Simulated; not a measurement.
# O8Ag2La2C2, PBE: a self-consistent calculation at fixed positions

Program: an electronic-structure code (development build), plane waves with its own PAW datasets. The cell is a known structure type with other elements put in, at an estimated volume. It was generated, and needn't be a real material.

## Input

Lengths are in Å, energies in eV and positions fractional. Keys for the starting density, mixing and convergence are left out.

```yaml
crystal:
  lattice:
    - [3.628515, 0.0, 0.0]
    - [0.0, 3.628515, 0.0]
    - [0.0, 0.0, 12.855026]
  atoms:
    - { symbol: O, position: [0.0, 0.0, 0.241] }
    - { symbol: O, position: [0.5, 0.5, 0.241] }
    - { symbol: O, position: [0.5, 0.5, 0.759] }
    - { symbol: O, position: [0.0, 0.0, 0.759] }
    - { symbol: Ag, position: [0.0, 0.5, 0.5806] }
    - { symbol: Ag, position: [0.5, 0.0, 0.4194] }
    - { symbol: La, position: [0.0, 0.5, 0.8908] }
    - { symbol: La, position: [0.5, 0.0, 0.1092] }
    - { symbol: C, position: [0.0, 0.5, 0.276] }
    - { symbol: C, position: [0.5, 0.0, 0.724] }
    - { symbol: O, position: [0.0, 0.5, 0.077] }
    - { symbol: O, position: [0.5, 0.0, 0.923] }
    - { symbol: O, position: [0.0, 0.5, 0.404] }
    - { symbol: O, position: [0.5, 0.0, 0.596] }
kpoints:
  mp_grid: { grid: [5, 5, 2], shift: [0.5, 0.5, 0.0] }
magnetization:
  spin_polarized: false
scf:
  occupations: { method: fermi_dirac }
  lower_state_search: "off"
hamiltonian:
  pseudopotentials: { kind: paw }
  xc: pbe
basis:
  ecutwfc: 420
```

## Result

- Free energy: -32712.9959 eV per cell, -2336.6426 eV per atom (its zero depends on the PAW datasets)
- Energy extrapolated to zero smearing: -32712.9117 eV per cell
- Valence electrons: 116
- k-points at the start of the run: 12
- Spin: not polarised

Electrons near each atom are the smooth valence density's integral over a sphere (radii in Å: O 0.95, Ag 1.40, La 1.40, C 1.06). The spheres may overlap, only waves up to 11 Å⁻¹ are summed, and the values aren't ionic charges.

| Atom | Electrons |
|---|---|
| O 1 | 5.54 |
| O 2 | 5.54 |
| O 3 | 5.54 |
| O 4 | 5.54 |
| Ag 5 | 17.79 |
| Ag 6 | 17.79 |
| La 7 | 8.32 |
| La 8 | 8.32 |
| C 9 | 3.27 |
| C 10 | 3.27 |
| O 11 | 5.64 |
| O 12 | 5.64 |
| O 13 | 5.53 |
| O 14 | 5.53 |

Long-wave Fourier components of the smooth valence density, as its integral over the cell times exp(-iG·r), in electrons:

| h k l | d, Å | Re | Im |
|---|---|---|---|
| 0 0 1 | 12.855 | -15.6 | 0.00 |
| 0 0 2 | 6.428 | 3.15 | 0.00 |
| 0 0 3 | 4.285 | -4.87 | 0.00 |
| 0 1 1 | 3.492 | 0.00 | -5.41 |
| 0 1 -1 | 3.492 | 0.00 | 5.41 |
| 1 0 1 | 3.492 | 0.00 | 5.41 |
| 1 0 -1 | 3.492 | 0.00 | -5.41 |
| 0 0 4 | 3.214 | -8.93 | 0.00 |
| 0 1 2 | 3.160 | 0.00 | 11.4 |
| 0 1 -2 | 3.160 | 0.00 | -11.4 |
| 1 0 2 | 3.160 | 0.00 | -11.4 |
| 1 0 -2 | 3.160 | 0.00 | 11.4 |
| 0 1 3 | 2.769 | 0.00 | -16.4 |
| 0 1 -3 | 2.769 | 0.00 | 16.4 |

This state isn't known to be the ground state.
